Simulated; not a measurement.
# O4K4Ag4, PBE with spin-orbit coupling: a self-consistent calculation at fixed positions

Program: an electronic-structure code (development build), plane waves with its own PAW datasets. The cell matches entry 1509420 of the Crystallography Open Database, at 1.034 times its volume per atom.

## Input

Lengths are in Å, energies in eV and positions fractional. Keys for the starting density, mixing and convergence are left out.

```yaml
crystal:
  lattice:
    - [0.0, 0.0, 5.521432]
    - [5.01075, -5.01075, 2.760716]
    - [5.01075, 5.01075, -2.760716]
  atoms:
    - { symbol: O, position: [0.249, 0.193, 0.189] }
    - { symbol: O, position: [0.558, 0.189, 0.807] }
    - { symbol: O, position: [0.253, 0.807, 0.811] }
    - { symbol: O, position: [0.94, 0.811, 0.193] }
    - { symbol: K, position: [0.745, 0.188, 0.186] }
    - { symbol: K, position: [0.067, 0.186, 0.812] }
    - { symbol: K, position: [0.747, 0.812, 0.814] }
    - { symbol: K, position: [0.441, 0.814, 0.188] }
    - { symbol: Ag, position: [0.397, 0.206, 0.5] }
    - { symbol: Ag, position: [0.397, 0.5, 0.794] }
    - { symbol: Ag, position: [0.103, 0.794, 0.5] }
    - { symbol: Ag, position: [0.103, 0.5, 0.206] }
kpoints:
  mp_grid: { grid: [4, 3, 3], shift: [0.0, 0.0, 0.0] }
magnetization:
  noncollinear: true
  spin_orbit: true
scf:
  occupations: { method: fermi_dirac }
hamiltonian:
  pseudopotentials: { kind: paw_fr }
  xc: pbe
basis:
  ecutwfc: 420
```

## Result

- Free energy: -38791.7863 eV per cell, -3232.6489 eV per atom (its zero depends on the PAW datasets)
- Energy extrapolated to zero smearing: -38791.7862 eV per cell
- Valence electrons: 136
- k-points at the start of the run: 19
- Spin: spinor wavefunctions, with every site's spin moment under 0.01 μB

Electrons near each atom are the smooth valence density's integral over a sphere (radii in Å: O 0.95, K 1.40, Ag 1.40). The spheres may overlap, only waves up to 11 Å⁻¹ are summed, and the values aren't ionic charges.

| Atom | Electrons |
|---|---|
| O 1 | 5.51 |
| O 2 | 5.51 |
| O 3 | 5.51 |
| O 4 | 5.51 |
| K 5 | 7.88 |
| K 6 | 7.88 |
| K 7 | 7.88 |
| K 8 | 7.88 |
| Ag 9 | 18.02 |
| Ag 10 | 18.02 |
| Ag 11 | 18.02 |
| Ag 12 | 18.02 |

Long-wave Fourier components of the smooth valence density, as the integral over the cell of the density times exp(-iG·r), in electrons:

| h k l | d, Å | Re | Im |
|---|---|---|---|
| 0 0 1 | 7.086 | -4.73 | 0.00 |
| 0 1 0 | 7.086 | -4.73 | 0.00 |
| 0 1 1 | 5.011 | -10.5 | 0.00 |
| 0 1 -1 | 5.011 | -10.5 | 0.00 |
| 1 0 0 | 4.836 | -0.57 | -37.3 |
| 1 0 -1 | 4.836 | -0.57 | 37.3 |
| 1 1 0 | 4.836 | -0.57 | 37.3 |
| 1 1 -1 | 4.836 | -0.57 | -37.3 |
| 0 0 2 | 3.543 | -26.8 | 0.00 |
| 0 2 0 | 3.543 | -26.8 | 0.00 |
| 1 0 1 | 3.480 | 0.12 | -7.57 |
| 1 0 -2 | 3.480 | 0.12 | 7.31 |
| 1 1 1 | 3.480 | 0.12 | 7.31 |
| 1 1 -2 | 3.480 | 0.12 | -7.57 |

This state isn't known to be the ground state.
